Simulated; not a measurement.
# PrTe, BLYP: a self-consistent calculation at fixed positions

Program: an electronic-structure code (development build), plane waves with its own PAW datasets. The cell is a known structure type with other elements put in, at an estimated volume. It was generated, and needn't be a real material.

## Input

Lengths are in Å, energies in eV and positions fractional. Keys for the starting density, mixing and convergence are left out.

```yaml
crystal:
  lattice:
    - [0.0, 3.096576, 3.096576]
    - [3.096576, 0.0, 3.096576]
    - [3.096576, 3.096576, 0.0]
  atoms:
    - { symbol: Pr, position: [0.0, 0.0, 0.0] }
    - { symbol: Te, position: [0.5, 0.5, 0.5] }
kpoints:
  mp_grid: { grid: [5, 5, 5], shift: [0.0, 0.0, 0.0] }
magnetization:
  spin_polarized: false
scf:
  occupations: { method: fermi_dirac }
  lower_state_search: "off"
hamiltonian:
  pseudopotentials: { kind: paw }
  xc: blyp
basis:
  ecutwfc: 420
```

## Result

- Free energy: -13953.5873 eV per cell, -6976.7937 eV per atom (its zero depends on the PAW datasets)
- Energy extrapolated to zero smearing: -13953.3504 eV per cell
- Valence electrons: 29
- k-points at the start of the run: 10
- Spin: not polarised

Electrons near each atom are the smooth valence density's integral over a sphere (radii in Å: Pr 1.40, Te 1.40). The spheres may overlap, only waves up to 11 Å⁻¹ are summed, and the values aren't ionic charges.

| Atom | Electrons |
|---|---|
| Pr 1 | 10.51 |
| Te 2 | 14.38 |

Long-wave Fourier components of the smooth valence density, as its integral over the cell times exp(-iG·r), in electrons:

| h k l | d, Å | Re | Im |
|---|---|---|---|
| 0 1 0 | 3.576 | -3.86 | 0.00 |
| 1 0 0 | 3.576 | -3.86 | 0.00 |
| 1 1 1 | 3.576 | -3.86 | 0.00 |
| 0 0 1 | 3.576 | -3.86 | 0.00 |
| 0 1 1 | 3.097 | 15.6 | 0.00 |
| 1 0 1 | 3.097 | 15.6 | 0.00 |
| 1 1 0 | 3.097 | 15.6 | 0.00 |
| 1 1 2 | 2.190 | 9.87 | 0.00 |
| 1 -1 0 | 2.190 | 9.87 | 0.00 |
| 0 1 -1 | 2.190 | 9.87 | 0.00 |
| 1 0 -1 | 2.190 | 9.87 | 0.00 |
| 1 2 1 | 2.190 | 9.87 | 0.00 |
| 2 1 1 | 2.190 | 9.87 | 0.00 |
| 0 2 1 | 1.867 | -3.40 | 0.00 |

This state isn't known to be the ground state.
